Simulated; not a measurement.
# Al2Sc6, PBE: a self-consistent calculation at fixed positions

Program: an electronic-structure code (development build), plane waves with its own PAW datasets. The cell is a known structure type with other elements put in, then strained and with its atoms displaced. It was generated, and needn't be a real material.

## Input

Lengths are in Å, energies in eV and positions fractional. Keys for the starting density, mixing and convergence are left out.

```yaml
crystal:
  lattice:
    - [3.072744, 5.419708, -0.053984]
    - [-6.138402, -0.004098, -0.002255]
    - [0.001815, -0.051219, 5.116557]
  atoms:
    - { symbol: Al, position: [0.634073, 0.316552, 0.265736] }
    - { symbol: Al, position: [0.354145, 0.675117, 0.772313] }
    - { symbol: Sc, position: [0.62608, 0.841897, 0.271163] }
    - { symbol: Sc, position: [0.823994, 0.628851, 0.73265] }
    - { symbol: Sc, position: [0.13807, 0.832604, 0.233436] }
    - { symbol: Sc, position: [0.290969, 0.127229, 0.763001] }
    - { symbol: Sc, position: [0.186034, 0.359477, 0.229786] }
    - { symbol: Sc, position: [0.805904, 0.176155, 0.787603] }
kpoints:
  mp_grid: { grid: [4, 4, 4], shift: [0.0, 0.0, 0.5] }
magnetization:
  spin_polarized: false
scf:
  occupations: { method: fermi_dirac }
  lower_state_search: "off"
hamiltonian:
  pseudopotentials: { kind: paw }
  xc: pbe
basis:
  ecutwfc: 420
```

## Result

- Free energy: -13891.2801 eV per cell, -1736.4100 eV per atom (its zero depends on the PAW datasets)
- Energy extrapolated to zero smearing: -13891.0948 eV per cell
- Valence electrons: 72
- k-points at the start of the run: 32
- Spin: not polarised

Electrons near each atom are the smooth valence density's integral over a sphere (radii in Å: Al 1.40, Sc 1.40). The spheres may overlap, only waves up to 11 Å⁻¹ are summed, and the values aren't ionic charges.

| Atom | Electrons |
|---|---|
| Al 1 | 2.10 |
| Al 2 | 2.09 |
| Sc 3 | 9.59 |
| Sc 4 | 9.59 |
| Sc 5 | 9.60 |
| Sc 6 | 9.60 |
| Sc 7 | 9.59 |
| Sc 8 | 9.60 |

Long-wave Fourier components of the smooth valence density, as its integral over the cell times exp(-iG·r), in electrons:

| h k l | d, Å | Re | Im |
|---|---|---|---|
| 1 0 0 | 5.417 | 5.44 | -1.06 |
| 1 -1 0 | 5.344 | 2.93 | -1.34 |
| 0 1 0 | 5.338 | 6.14 | 0.38 |
| 0 0 1 | 5.116 | 2.80 | -0.14 |
| 1 0 -1 | 3.757 | 13.4 | -3.59 |
| 0 1 -1 | 3.713 | -10.4 | -3.50 |
| 1 -1 -1 | 3.713 | -14.1 | 2.01 |
| 1 0 1 | 3.682 | -10.1 | -0.58 |
| 1 -1 1 | 3.678 | 11.6 | -0.19 |
| 0 1 1 | 3.674 | 12.3 | -2.98 |
| 2 -1 0 | 3.114 | -9.60 | -11.3 |
| 1 1 0 | 3.111 | -10.3 | -2.54 |
| 1 -2 0 | 3.069 | -11.1 | -0.86 |
| 2 0 0 | 2.708 | -17.9 | -4.42 |

This state isn't known to be the ground state.
